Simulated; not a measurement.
# K2MnSe2O6, a composed functional: a self-consistent calculation at fixed positions

Program: an electronic-structure code (development build), plane waves with its own PAW datasets. The cell is a slab in vacuum. It was generated, and needn't be a real material.

## Input

Lengths are in Å, energies in eV and positions fractional. Keys for the starting density, mixing and convergence are left out.

```yaml
crystal:
  lattice:
    - [6.812882, 0.0, 0.0]
    - [-0.010913, -5.540816, 0.0]
    - [0.0, 0.0, 20.26784252]
  atoms:
    - { symbol: K, position: [0.820459, 0.563951, 0.55101567] }
    - { symbol: K, position: [0.576414, 0.060479, 0.50579406] }
    - { symbol: Mn, position: [0.045105, 0.069379, 0.4247555] }
    - { symbol: Se, position: [0.154503, 0.062067, 0.58061644] }
    - { symbol: Se, position: [0.241791, 0.562947, 0.47915536] }
    - { symbol: O, position: [0.806858, 0.330935, 0.4222559] }
    - { symbol: O, position: [0.803483, 0.797721, 0.41938356] }
    - { symbol: O, position: [0.970438, 0.061459, 0.52861321] }
    - { symbol: O, position: [0.28055, 0.799491, 0.42933559] }
    - { symbol: O, position: [0.420509, 0.564597, 0.53067925] }
    - { symbol: O, position: [0.282855, 0.33074, 0.4275875] }
kpoints:
  mp_grid: { grid: [3, 3, 1], shift: [0.0, 0.0, 0.0] }
magnetization:
  spin_polarized: false
scf:
  occupations: { method: gaussian, width: 0.0982 }
  lower_state_search: "off"
hamiltonian:
  pseudopotentials: { kind: paw }
  xc: { exchange: { slater: 0.36, b88: 0.64 }, correlation: lda }
efield:
  axis: 3
  dipole_correction: true
basis:
  ecutwfc: 420
```

## Result

- Free energy: -21319.1023 eV per cell, -1938.1002 eV per atom (its zero depends on the PAW datasets)
- Energy extrapolated to zero smearing: -21319.0389 eV per cell
- Valence electrons: 101
- k-points at the start of the run: 5
- Spin: not polarised

Electrons near each atom are the smooth valence density's integral over a sphere (radii in Å: K 1.40, Mn 1.40, Se 1.40, O 0.95). The spheres may overlap, only waves up to 11 Å⁻¹ are summed, and the values aren't ionic charges.

| Atom | Electrons |
|---|---|
| K 1 | 7.83 |
| K 2 | 7.86 |
| Mn 3 | 13.96 |
| Se 4 | 15.69 |
| Se 5 | 17.38 |
| O 6 | 5.28 |
| O 7 | 5.27 |
| O 8 | 5.75 |
| O 9 | 5.73 |
| O 10 | 5.84 |
| O 11 | 5.72 |

Long-wave Fourier components of the smooth valence density, as its integral over the cell times exp(-iG·r), in electrons:

| h k l | d, Å | Re | Im |
|---|---|---|---|
| 0 0 1 | 20.268 | -92.9 | -6.87 |
| 0 0 2 | 10.134 | 71.0 | 11.9 |
| 1 0 0 | 6.813 | 20.6 | -22.0 |
| 0 0 3 | 6.756 | -41.3 | -13.7 |
| 1 0 1 | 6.458 | -16.8 | 18.4 |
| 1 0 -1 | 6.458 | -18.4 | 22.2 |
| 1 0 2 | 5.654 | 9.15 | -12.2 |
| 1 0 -2 | 5.654 | 9.86 | -19.1 |
| 0 1 0 | 5.541 | 9.86 | -4.27 |
| 0 1 1 | 5.345 | -7.17 | 4.99 |
| 0 1 -1 | 5.345 | -8.00 | 1.63 |
| 0 0 4 | 5.067 | 11.7 | 11.9 |
| 0 1 2 | 4.862 | 0.93 | -3.52 |
| 0 1 -2 | 4.862 | 2.20 | 2.05 |

This state isn't known to be the ground state.
